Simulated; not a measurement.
# Sb2Mn2Na2, a composed functional: a self-consistent calculation at fixed positions

Program: an electronic-structure code (development build), plane waves with its own PAW datasets. The cell is a slab in vacuum. It was generated, and needn't be a real material.

## Input

Lengths are in Å, energies in eV and positions fractional. Keys for the starting density, mixing and convergence are left out.

```yaml
crystal:
  lattice:
    - [9.706506, 0.0, 0.0]
    - [0.014402, -4.311554, 0.0]
    - [0.0, 0.0, 19.56601986]
  atoms:
    - { symbol: Sb, position: [0.247507, 0.413295, 0.50215377] }
    - { symbol: Sb, position: [0.756128, 0.9177, 0.56557337] }
    - { symbol: Mn, position: [0.743639, 0.430612, 0.49183024] }
    - { symbol: Mn, position: [0.244644, 0.950756, 0.56317019] }
    - { symbol: Na, position: [0.984812, 0.913872, 0.43442663] }
    - { symbol: Na, position: [0.527994, 0.94715, 0.43471282] }
kpoints:
  mp_grid: { grid: [2, 4, 1], shift: [0.5, 0.5, 0.0] }
magnetization:
  spin_polarized: false
scf:
  occupations: { method: fermi_dirac }
  lower_state_search: "off"
hamiltonian:
  pseudopotentials: { kind: paw }
  xc: { exchange: b88, correlation: lda }
efield:
  axis: 3
  dipole_correction: true
  amplitude: 0.231
basis:
  ecutwfc: 420
```

## Result

- Free energy: -23985.2601 eV per cell, -3997.5433 eV per atom (its zero depends on the PAW datasets)
- Energy extrapolated to zero smearing: -23984.9038 eV per cell
- Valence electrons: 78
- k-points at the start of the run: 4
- Spin: not polarised

Electrons near each atom are the smooth valence density's integral over a sphere (radii in Å: Sb 1.40, Mn 1.40, Na 1.40). The spheres may overlap, only waves up to 11 Å⁻¹ are summed, and the values aren't ionic charges.

| Atom | Electrons |
|---|---|
| Sb 1 | 13.25 |
| Sb 2 | 13.09 |
| Mn 3 | 14.15 |
| Mn 4 | 14.25 |
| Na 5 | 8.16 |
| Na 6 | 8.18 |

Long-wave Fourier components of the smooth valence density, as the integral over the cell of the density times exp(-iG·r), in electrons:

| h k l | d, Å | Re | Im |
|---|---|---|---|
| 0 0 1 | 19.566 | -73.2 | 4.01 |
| 0 0 2 | 9.783 | 60.0 | -6.94 |
| 1 0 0 | 9.707 | 0.76 | 2.42 |
| 1 0 1 | 8.695 | 1.07 | -1.69 |
| 1 0 -1 | 8.695 | -2.38 | -2.46 |
| 1 0 2 | 6.890 | -3.04 | 0.55 |
| 1 0 -2 | 6.890 | 3.80 | 1.93 |
| 0 0 3 | 6.522 | -41.9 | 8.07 |
| 1 0 3 | 5.413 | 4.99 | 0.51 |
| 1 0 -3 | 5.413 | -4.99 | -1.20 |
| 0 0 4 | 4.891 | 22.7 | -7.32 |
| 2 0 0 | 4.853 | -34.8 | -2.53 |
| 2 0 1 | 4.710 | 33.1 | -12.3 |
| 2 0 -1 | 4.710 | 34.2 | 17.2 |

This state isn't known to be the ground state. Spin polarisation was switched off, and a magnetic state may lie much lower.
